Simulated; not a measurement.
# K2NaAlF6, PBE: a self-consistent calculation at fixed positions

Program: an electronic-structure code (development build), plane waves with its own PAW datasets. The cell is strained, with displaced atoms. It was generated, and needn't be a real material.

## Input

Lengths are in Å, energies in eV and positions fractional. Keys for the starting density, mixing and convergence are left out.

```yaml
crystal:
  lattice:
    - [-0.040871, 4.060423, 4.03599]
    - [3.929549, 0.054854, 3.940264]
    - [4.028345, 4.063493, -0.043941]
  atoms:
    - { symbol: K, position: [0.250637, 0.25783, 0.24621] }
    - { symbol: K, position: [0.76235, 0.741046, 0.756523] }
    - { symbol: Na, position: [0.485209, 0.516067, 0.496387] }
    - { symbol: Al, position: [0.000817, 0.003486, 0.001536] }
    - { symbol: F, position: [0.779695, 0.215787, 0.228408] }
    - { symbol: F, position: [0.221108, 0.768121, 0.227761] }
    - { symbol: F, position: [0.228308, 0.767881, 0.767792] }
    - { symbol: F, position: [0.781139, 0.21576, 0.771341] }
    - { symbol: F, position: [0.227939, 0.218429, 0.769843] }
    - { symbol: F, position: [0.766894, 0.772575, 0.230114] }
kpoints:
  mp_grid: { grid: [4, 4, 4], shift: [0.5, 0.5, 0.0] }
magnetization:
  spin_polarized: false
scf:
  occupations: { method: fermi_dirac }
  lower_state_search: "off"
hamiltonian:
  pseudopotentials: { kind: paw }
  xc: pbe
basis:
  ecutwfc: 420
```

## Result

- Free energy: -9964.5164 eV per cell, -996.4516 eV per atom (its zero depends on the PAW datasets)
- Energy extrapolated to zero smearing: -9964.5164 eV per cell
- Valence electrons: 72
- k-points at the start of the run: 32
- Spin: not polarised

Electrons near each atom are the smooth valence density's integral over a sphere (radii in Å: K 1.40, Na 1.40, Al 1.40, F 0.96). The spheres may overlap, only waves up to 11 Å⁻¹ are summed, and the values aren't ionic charges.

| Atom | Electrons |
|---|---|
| K 1 | 7.85 |
| K 2 | 7.85 |
| Na 3 | 8.66 |
| Al 4 | 4.70 |
| F 5 | 6.79 |
| F 6 | 6.78 |
| F 7 | 6.77 |
| F 8 | 6.77 |
| F 9 | 6.78 |
| F 10 | 6.77 |

Long-wave Fourier components of the smooth valence density, as the integral over the cell of the density times exp(-iG·r), in electrons:

| h k l | d, Å | Re | Im |
|---|---|---|---|
| 0 0 1 | 4.692 | -0.98 | -0.15 |
| 1 0 0 | 4.687 | 0.22 | -0.77 |
| 1 1 1 | 4.623 | -0.79 | 0.15 |
| 0 1 0 | 4.539 | -0.71 | 1.03 |
| 1 0 1 | 4.034 | 8.91 | 1.55 |
| 1 1 0 | 4.008 | 8.79 | 0.71 |
| 0 1 1 | 3.997 | 8.73 | -0.29 |
| 1 0 -1 | 2.881 | 6.53 | 0.26 |
| 2 1 1 | 2.862 | 6.79 | -1.04 |
| 1 1 2 | 2.861 | 6.53 | -0.86 |
| 0 1 -1 | 2.825 | 6.52 | -1.06 |
| 1 -1 0 | 2.819 | 6.73 | 2.08 |
| 1 2 1 | 2.782 | 6.57 | -1.60 |
| 2 1 0 | 2.447 | -6.43 | -0.68 |

This state isn't known to be the ground state.
